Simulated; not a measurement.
# Ru2Cl6, r2SCANh: a self-consistent calculation at fixed positions

Program: an electronic-structure code (development build), plane waves with its own PAW datasets. The cell is a known structure type with other elements put in, at an estimated volume. It was generated, and needn't be a real material.

## Input

Lengths are in Å, energies in eV and positions fractional. Keys for the starting density, mixing and convergence are left out.

```yaml
crystal:
  lattice:
    - [6.11776521, 0.0, 0.0]
    - [-3.0588831, 5.29814452, 0.0]
    - [0.0, 0.0, 5.52677429]
  atoms:
    - { symbol: Ru, position: [0.0, 0.0, 0.0] }
    - { symbol: Ru, position: [0.0, 0.0, 0.5] }
    - { symbol: Cl, position: [0.3115, 0.3115, 0.25] }
    - { symbol: Cl, position: [0.0, 0.3115, 0.75] }
    - { symbol: Cl, position: [0.6885, 0.0, 0.25] }
    - { symbol: Cl, position: [0.6885, 0.6885, 0.75] }
    - { symbol: Cl, position: [0.0, 0.6885, 0.25] }
    - { symbol: Cl, position: [0.3115, 0.0, 0.75] }
kpoints:
  mp_grid: { grid: [2, 2, 2], shift: [0, 0, 0] }
magnetization:
  spin_polarized: false
scf:
  occupations: { method: fermi_dirac }
hamiltonian:
  pseudopotentials: { kind: paw }
  xc: r2scanh
basis:
  ecutwfc: 500
```

## Result

The hybrid ran on the mesh above. Its free energy and density were then corrected to a 4×4×3 mesh, by adding the change that an r2SCAN run showed between the two meshes.

- Free energy: -18286.7346 eV per cell, -2285.8418 eV per atom (its zero depends on the PAW datasets)
- Valence electrons: 74
- k-points at the start of the run: 4
- Spin: not polarised

Electrons near each atom are the smooth valence density's integral over a sphere (radii in Å: Ru 1.40, Cl 1.28). The spheres may overlap, only waves up to 11 Å⁻¹ are summed, and the values aren't ionic charges.

| Atom | Electrons |
|---|---|
| Ru 1 | 15.31 |
| Ru 2 | 15.31 |
| Cl 3 | 6.28 |
| Cl 4 | 6.28 |
| Cl 5 | 6.28 |
| Cl 6 | 6.28 |
| Cl 7 | 6.28 |
| Cl 8 | 6.28 |

Long-wave Fourier components of the smooth valence density, as the integral over the cell of the density times exp(-iG·r), in electrons:

| h k l | d, Å | Re | Im |
|---|---|---|---|
| 0 1 0 | 5.298 | 29.2 | 0.00 |
| 1 -1 0 | 5.298 | 29.2 | 0.00 |
| 1 0 0 | 5.298 | 29.2 | 0.00 |
| 1 1 0 | 3.059 | 9.08 | 0.00 |
| 1 -2 0 | 3.059 | 9.08 | 0.00 |
| 2 -1 0 | 3.059 | 9.08 | 0.00 |
| 0 0 2 | 2.763 | -0.79 | 0.00 |
| 1 1 1 | 2.676 | 14.6 | 0.00 |
| 1 1 -1 | 2.676 | -14.6 | 0.00 |
| 1 -2 1 | 2.676 | 14.6 | 0.00 |
| 1 -2 -1 | 2.676 | -14.6 | 0.00 |
| 2 -1 1 | 2.676 | -14.6 | 0.00 |
| 2 -1 -1 | 2.676 | 14.6 | 0.00 |
| 0 2 0 | 2.649 | 14.0 | 0.00 |

This state isn't known to be the ground state.
